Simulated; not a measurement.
# Ba4Pd2O6, r2SCAN: a self-consistent calculation at fixed positions

Program: an electronic-structure code (development build), plane waves with its own PAW datasets. The cell matches entry 1000071 of the Crystallography Open Database, at 1.014 times its volume per atom.

## Input

Lengths are in Å, energies in eV and positions fractional. Keys for the starting density, mixing and convergence are left out.

```yaml
crystal:
  lattice:
    - [0.0, 0.0, 3.85343751]
    - [13.39491923, 0.0, 0.0]
    - [0.0, 4.09833299, 0.0]
  atoms:
    - { symbol: Ba, position: [0.0, 0.3539, 0.0] }
    - { symbol: Ba, position: [0.5, 0.8539, 0.5] }
    - { symbol: Ba, position: [0.0, 0.6461, 0.0] }
    - { symbol: Ba, position: [0.5, 0.1461, 0.5] }
    - { symbol: Pd, position: [0.0, 0.0, 0.0] }
    - { symbol: Pd, position: [0.5, 0.5, 0.5] }
    - { symbol: O, position: [0.0, 0.0, 0.5] }
    - { symbol: O, position: [0.5, 0.5, 0.0] }
    - { symbol: O, position: [0.0, 0.1519, 0.0] }
    - { symbol: O, position: [0.5, 0.6519, 0.5] }
    - { symbol: O, position: [0.0, 0.8481, 0.0] }
    - { symbol: O, position: [0.5, 0.3481, 0.5] }
kpoints:
  mp_grid: { grid: [5, 2, 5], shift: [0.0, 0.0, 0.0] }
magnetization:
  spin_polarized: true
scf:
  occupations: { method: fermi_dirac, width: 0.0122 }
hamiltonian:
  pseudopotentials: { kind: paw }
  xc: r2scan
basis:
  ecutwfc: 500
```

## Result

- Free energy: -41251.5468 eV per cell, -3437.6289 eV per atom (its zero depends on the PAW datasets)
- Energy extrapolated to zero smearing: -41251.5468 eV per cell
- Valence electrons: 112
- k-points at the start of the run: 18
- Spin: collinear, with every site's spin moment under 0.01 μB

Electrons near each atom are the smooth valence density's integral over a sphere (radii in Å: Ba 1.40, Pd 1.40, O 0.95). The spheres may overlap, only waves up to 11 Å⁻¹ are summed, and the values aren't ionic charges.

| Atom | Electrons |
|---|---|
| Ba 1 | 7.41 |
| Ba 2 | 7.41 |
| Ba 3 | 7.41 |
| Ba 4 | 7.41 |
| Pd 5 | 17.55 |
| Pd 6 | 17.55 |
| O 7 | 5.70 |
| O 8 | 5.70 |
| O 9 | 5.64 |
| O 10 | 5.64 |
| O 11 | 5.64 |
| O 12 | 5.64 |

Long-wave Fourier components of the smooth valence density, as its integral over the cell times exp(-iG·r), in electrons:

| h k l | d, Å | Re | Im |
|---|---|---|---|
| 0 2 0 | 6.697 | 28.3 | 0.00 |
| 0 1 1 | 3.919 | 16.6 | 0.00 |
| 0 1 -1 | 3.919 | 16.6 | 0.00 |
| 1 1 0 | 3.703 | 36.8 | 0.00 |
| 1 -1 0 | 3.703 | 36.8 | 0.00 |
| 0 4 0 | 3.349 | 5.00 | 0.00 |
| 0 3 1 | 3.019 | 9.44 | 0.00 |
| 0 3 -1 | 3.019 | 9.44 | 0.00 |
| 1 3 0 | 2.917 | 26.2 | 0.00 |
| 1 -3 0 | 2.917 | 26.2 | 0.00 |
| 1 0 1 | 2.807 | 42.7 | 0.00 |
| 1 0 -1 | 2.807 | 42.7 | 0.00 |
| 1 2 1 | 2.589 | 3.97 | 0.00 |
| 1 2 -1 | 2.589 | 3.97 | 0.00 |

This state isn't known to be the ground state.
